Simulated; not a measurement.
# Cu2S4SnFe, a composed functional: a self-consistent calculation at fixed positions

Program: an electronic-structure code (development build), plane waves with its own PAW datasets. The cell is strained, with displaced atoms. It was generated, and needn't be a real material.

## Input

Lengths are in Å, energies in eV and positions fractional. Keys for the starting density, mixing and convergence are left out.

```yaml
crystal:
  lattice:
    - [5.40825, -0.012166, -0.013587]
    - [-0.012166, 5.450286, 0.008344]
    - [-0.013587, 0.008344, 5.41626]
  atoms:
    - { symbol: Cu, position: [0.983405, 0.520481, 0.453232] }
    - { symbol: Cu, position: [0.519307, 0.055707, 0.536522] }
    - { symbol: S, position: [0.232468, 0.240333, 0.235687] }
    - { symbol: S, position: [0.218135, 0.714774, 0.707733] }
    - { symbol: S, position: [0.768378, 0.749995, 0.311333] }
    - { symbol: S, position: [0.723269, 0.318037, 0.777832] }
    - { symbol: Sn, position: [0.955326, 0.063806, 0.995232] }
    - { symbol: Fe, position: [0.453724, 0.470745, 0.017211] }
kpoints:
  mp_grid: { grid: [4, 4, 4], shift: [0.5, 0.0, 0.0] }
magnetization:
  spin_polarized: false
scf:
  occupations: { method: fermi_dirac }
  lower_state_search: "off"
hamiltonian:
  pseudopotentials: { kind: paw }
  xc:
    exchange: { pbe: { weight: 1.0, kappa: 0.826, mu: 0.1334 } }
    correlation: { pbe: { weight: 1.0, beta: 0.0429 } }
basis:
  ecutwfc: 420
```

## Result

- Free energy: -27151.8213 eV per cell, -3393.9777 eV per atom (its zero depends on the PAW datasets)
- Energy extrapolated to zero smearing: -27151.6912 eV per cell
- Valence electrons: 92
- k-points at the start of the run: 32
- Spin: not polarised

Electrons near each atom are the smooth valence density's integral over a sphere (radii in Å: Cu 1.40, S 1.32, Sn 1.40, Fe 1.40). The spheres may overlap, only waves up to 11 Å⁻¹ are summed, and the values aren't ionic charges.

| Atom | Electrons |
|---|---|
| Cu 1 | 19.35 |
| Cu 2 | 18.48 |
| S 3 | 5.69 |
| S 4 | 5.27 |
| S 5 | 5.70 |
| S 6 | 5.67 |
| Sn 7 | 12.56 |
| Fe 8 | 15.82 |

Long-wave Fourier components of the smooth valence density, as the integral over the cell of the density times exp(-iG·r), in electrons:

| h k l | d, Å | Re | Im |
|---|---|---|---|
| 0 1 0 | 5.450 | -7.05 | -10.3 |
| 0 0 1 | 5.416 | -9.60 | -2.13 |
| 1 0 0 | 5.408 | -1.46 | 2.97 |
| 0 1 1 | 3.848 | -1.89 | 1.19 |
| 1 -1 0 | 3.848 | -10.2 | -2.08 |
| 1 0 -1 | 3.837 | -2.35 | 2.70 |
| 0 1 -1 | 3.836 | -4.52 | -13.1 |
| 1 1 0 | 3.830 | -9.55 | 12.8 |
| 1 0 1 | 3.817 | -3.85 | -11.9 |
| 1 -1 -1 | 3.145 | 44.5 | 23.5 |
| 1 1 -1 | 3.129 | 47.6 | -14.0 |
| 1 -1 1 | 3.128 | 46.4 | 2.35 |
| 1 1 1 | 3.125 | 44.7 | 7.67 |
| 0 2 0 | 2.725 | 31.5 | -13.5 |

This state isn't known to be the ground state. Spin polarisation was switched off, and a magnetic state may lie much lower.
